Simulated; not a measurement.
# TiCl5CH3, PBE: a self-consistent calculation at fixed positions

Program: an electronic-structure code (development build), plane waves with its own PAW datasets. The system is an isolated atom, molecule or cluster in a periodic box.

## Input

Lengths are in Å, energies in eV and positions fractional. Keys for the starting density, mixing and convergence are left out.

```yaml
crystal:
  lattice:
    - [13.409503, 0.0, 0.0]
    - [0.0, 14.24758, 0.0]
    - [0.0, 0.0, 13.908685]
  atoms:
    - { symbol: Ti, position: [0.501459925, 0.516875376, 0.497976567], spin: 1 }
    - { symbol: Cl, position: [0.353301074, 0.443951788, 0.568543059] }
    - { symbol: Cl, position: [0.542290724, 0.573679362, 0.659378866] }
    - { symbol: Cl, position: [0.646698926, 0.584527823, 0.431986792] }
    - { symbol: Cl, position: [0.45233167, 0.455874308, 0.340621134] }
    - { symbol: Cl, position: [0.410317351, 0.667480941, 0.45345544] }
    - { symbol: C, position: [0.588849303, 0.379866409, 0.525955398] }
    - { symbol: H, position: [0.615922563, 0.388052959, 0.605185828] }
    - { symbol: H, position: [0.530596707, 0.332519059, 0.520226348] }
    - { symbol: H, position: [0.638817136, 0.367500786, 0.475233252] }
kpoints:
  mp_grid: { grid: [1, 1, 1], shift: [0.0, 0.0, 0.0] }
magnetization:
  spin_polarized: true
scf:
  occupations: { method: methfessel_paxton, width: 0.0527 }
hamiltonian:
  pseudopotentials: { kind: paw }
  xc: pbe
basis:
  ecutwfc: 420
```

## Result

- Free energy: -8200.0198 eV per cell, -820.0020 eV per atom (its zero depends on the PAW datasets)
- Energy extrapolated to zero smearing: -8200.0172 eV per cell
- Valence electrons: 54
- k-points at the start of the run: 1
- Spin: collinear
- Total spin moment of the cell: about 2.0 μB

Electrons near each atom are the smooth valence density's integral over a sphere (radii in Å: Ti 1.40, Cl 1.28, C 1.06, H 0.66). The spheres may overlap, only waves up to 11 Å⁻¹ are summed, and the values aren't ionic charges. The spin moments are the program's own, from other spheres that don't overlap.

| Atom | Electrons | Spin moment, μB |
|---|---|---|
| Ti 1 | 10.70 | -0.01 |
| Cl 2 | 6.07 | 0.21 |
| Cl 3 | 6.07 | 0.20 |
| Cl 4 | 6.10 | 0.15 |
| Cl 5 | 6.06 | 0.21 |
| Cl 6 | 6.02 | 0.31 |
| C 7 | 4.36 | 0.09 |
| H 8 | 0.77 | 0.00 |
| H 9 | 0.94 | 0.00 |
| H 10 | 1.00 | 0.00 |

Long-wave Fourier components of the smooth valence density, as its integral over the cell times exp(-iG·r), in electrons:

| h k l | d, Å | Re | Im |
|---|---|---|---|
| 0 1 0 | 14.248 | -44.5 | 4.71 |
| 0 0 1 | 13.909 | -44.2 | -0.92 |
| 1 0 0 | 13.409 | -44.0 | -0.23 |
| 0 1 1 | 9.953 | 36.8 | -3.41 |
| 0 1 -1 | 9.953 | 35.2 | -4.20 |
| 1 1 0 | 9.765 | 36.1 | -4.04 |
| 1 -1 0 | 9.765 | 36.7 | 3.85 |
| 1 0 1 | 9.654 | 35.3 | 0.80 |
| 1 0 -1 | 9.654 | 36.0 | -0.65 |
| 1 1 1 | 7.992 | -29.4 | 2.69 |
| 1 1 -1 | 7.992 | -29.9 | 4.13 |
| 1 -1 1 | 7.992 | -29.1 | -2.96 |
| 1 -1 -1 | 7.992 | -28.3 | -2.81 |
| 0 2 0 | 7.124 | 23.8 | -4.56 |

This state isn't known to be the ground state.
